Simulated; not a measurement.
# Sc2F6, r2SCAN: a self-consistent calculation at fixed positions

Program: an electronic-structure code (development build), plane waves with its own PAW datasets. The cell is a known structure type with other elements put in, at an estimated volume. It was generated, and needn't be a real material.

## Input

Lengths are in Å, energies in eV and positions fractional. Keys for the starting density, mixing and convergence are left out.

```yaml
crystal:
  lattice:
    - [5.016391, 0.0, 0.0]
    - [-2.508196, 4.344325, 0.0]
    - [-2.508196, 1.448108, 4.684116]
  atoms:
    - { symbol: Sc, position: [0.0, 0.0, 0.0] }
    - { symbol: Sc, position: [0.5, 0.5, 0.5] }
    - { symbol: F, position: [0.9014, 0.75, 0.75] }
    - { symbol: F, position: [0.25, 0.4014, 0.75] }
    - { symbol: F, position: [0.5986, 0.0986, 0.75] }
    - { symbol: F, position: [0.0986, 0.25, 0.25] }
    - { symbol: F, position: [0.75, 0.5986, 0.25] }
    - { symbol: F, position: [0.4014, 0.9014, 0.25] }
kpoints:
  mp_grid: { grid: [4, 4, 4], shift: [0.0, 0.0, 0.0] }
magnetization:
  spin_polarized: false
scf:
  occupations: { method: fermi_dirac }
  lower_state_search: "off"
hamiltonian:
  pseudopotentials: { kind: paw }
  xc: r2scan
basis:
  ecutwfc: 500
```

## Result

- Free energy: -9156.2217 eV per cell, -1144.5277 eV per atom (its zero depends on the PAW datasets)
- Energy extrapolated to zero smearing: -9156.2217 eV per cell
- Valence electrons: 64
- k-points at the start of the run: 13
- Spin: not polarised

Electrons near each atom are the smooth valence density's integral over a sphere (radii in Å: Sc 1.40, F 0.96). The spheres may overlap, only waves up to 11 Å⁻¹ are summed, and the values aren't ionic charges.

| Atom | Electrons |
|---|---|
| Sc 1 | 10.12 |
| Sc 2 | 10.12 |
| F 3 | 6.78 |
| F 4 | 6.78 |
| F 5 | 6.78 |
| F 6 | 6.78 |
| F 7 | 6.78 |
| F 8 | 6.78 |

Long-wave Fourier components of the smooth valence density, as its integral over the cell times exp(-iG·r), in electrons:

| h k l | d, Å | Re | Im |
|---|---|---|---|
| 0 1 1 | 3.695 | 16.2 | 0.00 |
| 1 0 -1 | 3.695 | 16.2 | 0.00 |
| 1 -1 0 | 3.695 | 16.2 | 0.00 |
| 1 -1 -2 | 2.732 | 9.77 | 0.00 |
| 0 1 -1 | 2.732 | 9.77 | 0.00 |
| 1 0 1 | 2.732 | 9.77 | 0.00 |
| 1 1 0 | 2.508 | -4.02 | 0.00 |
| 2 -1 -1 | 2.508 | -4.02 | 0.00 |
| 1 -2 -1 | 2.508 | -4.02 | 0.00 |
| 0 0 2 | 2.342 | -18.2 | 0.00 |
| 1 1 1 | 2.211 | -22.9 | 0.00 |
| 1 1 -1 | 2.211 | 22.9 | 0.00 |
| 2 -1 0 | 2.211 | 22.9 | 0.00 |
| 2 -1 -2 | 2.211 | -22.9 | 0.00 |

This state isn't known to be the ground state.
